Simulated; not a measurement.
# Sc6Os2C8, PBE: a self-consistent calculation at fixed positions

Program: an electronic-structure code (development build), plane waves with its own PAW datasets. The cell matches entry 4302612 of the Crystallography Open Database, at 1.016 times its volume per atom.

## Input

Lengths are in Å, energies in eV and positions fractional. Keys for the starting density, mixing and convergence are left out.

```yaml
crystal:
  lattice:
    - [0.0, 4.509537, 0.0]
    - [6.43164, -2.254769, 0.0]
    - [1.738689, 0.0, -6.458251]
  atoms:
    - { symbol: Sc, position: [0.5, 0.0, 0.0] }
    - { symbol: Sc, position: [0.5, 0.0, 0.5] }
    - { symbol: Sc, position: [0.18996, 0.37992, 0.9041] }
    - { symbol: Sc, position: [0.81004, 0.62008, 0.0959] }
    - { symbol: Sc, position: [0.19208, 0.38416, 0.4024] }
    - { symbol: Sc, position: [0.80792, 0.61584, 0.5976] }
    - { symbol: Os, position: [0.99968, 0.99936, 0.7379] }
    - { symbol: Os, position: [0.00032, 0.00064, 0.2621] }
    - { symbol: C, position: [0.7906, 0.2568, 0.685] }
    - { symbol: C, position: [0.5338, 0.7432, 0.315] }
    - { symbol: C, position: [0.2094, 0.7432, 0.315] }
    - { symbol: C, position: [0.4662, 0.2568, 0.685] }
    - { symbol: C, position: [0.5326, 0.7414, 0.814] }
    - { symbol: C, position: [0.7912, 0.2586, 0.186] }
    - { symbol: C, position: [0.4674, 0.2586, 0.186] }
    - { symbol: C, position: [0.2088, 0.7414, 0.814] }
kpoints:
  mp_grid: { grid: [4, 3, 3], shift: [0.0, 0.5, 0.0] }
magnetization:
  spin_polarized: false
scf:
  occupations: { method: fermi_dirac }
  lower_state_search: "off"
hamiltonian:
  pseudopotentials: { kind: paw }
  xc: pbe
basis:
  ecutwfc: 420
```

## Result

- Free energy: -37598.6501 eV per cell, -2349.9156 eV per atom (its zero depends on the PAW datasets)
- Energy extrapolated to zero smearing: -37598.5830 eV per cell
- Valence electrons: 130
- k-points at the start of the run: 19
- Spin: not polarised

Electrons near each atom are the smooth valence density's integral over a sphere (radii in Å: Sc 1.40, Os 1.40, C 1.06). The spheres may overlap, only waves up to 11 Å⁻¹ are summed, and the values aren't ionic charges.

| Atom | Electrons |
|---|---|
| Sc 1 | 9.94 |
| Sc 2 | 10.04 |
| Sc 3 | 9.85 |
| Sc 4 | 9.85 |
| Sc 5 | 9.88 |
| Sc 6 | 9.88 |
| Os 7 | 15.09 |
| Os 8 | 15.09 |
| C 9 | 4.10 |
| C 10 | 4.10 |
| C 11 | 4.10 |
| C 12 | 4.10 |
| C 13 | 4.10 |
| C 14 | 4.10 |
| C 15 | 4.10 |
| C 16 | 4.10 |

Long-wave Fourier components of the smooth valence density, as its integral over the cell times exp(-iG·r), in electrons:

| h k l | d, Å | Re | Im |
|---|---|---|---|
| 0 0 1 | 6.458 | -2.11 | 0.00 |
| 0 1 0 | 6.210 | 17.4 | 0.00 |
| 0 1 1 | 5.203 | -1.91 | 0.00 |
| 1 0 0 | 4.239 | 10.6 | 0.00 |
| 1 -1 0 | 4.239 | 10.6 | 0.00 |
| 0 1 -1 | 3.988 | -1.62 | 0.00 |
| 1 0 1 | 3.697 | -1.62 | 0.00 |
| 1 -1 -1 | 3.697 | -1.62 | 0.00 |
| 1 0 -1 | 3.408 | -1.19 | 0.00 |
| 1 -1 1 | 3.408 | -1.19 | 0.00 |
| 0 0 2 | 3.229 | -10.3 | 0.00 |
| 0 1 2 | 3.229 | -9.50 | 0.00 |
| 0 2 1 | 3.135 | -1.82 | 0.00 |
| 0 2 0 | 3.105 | 14.9 | 0.00 |

This state isn't known to be the ground state.
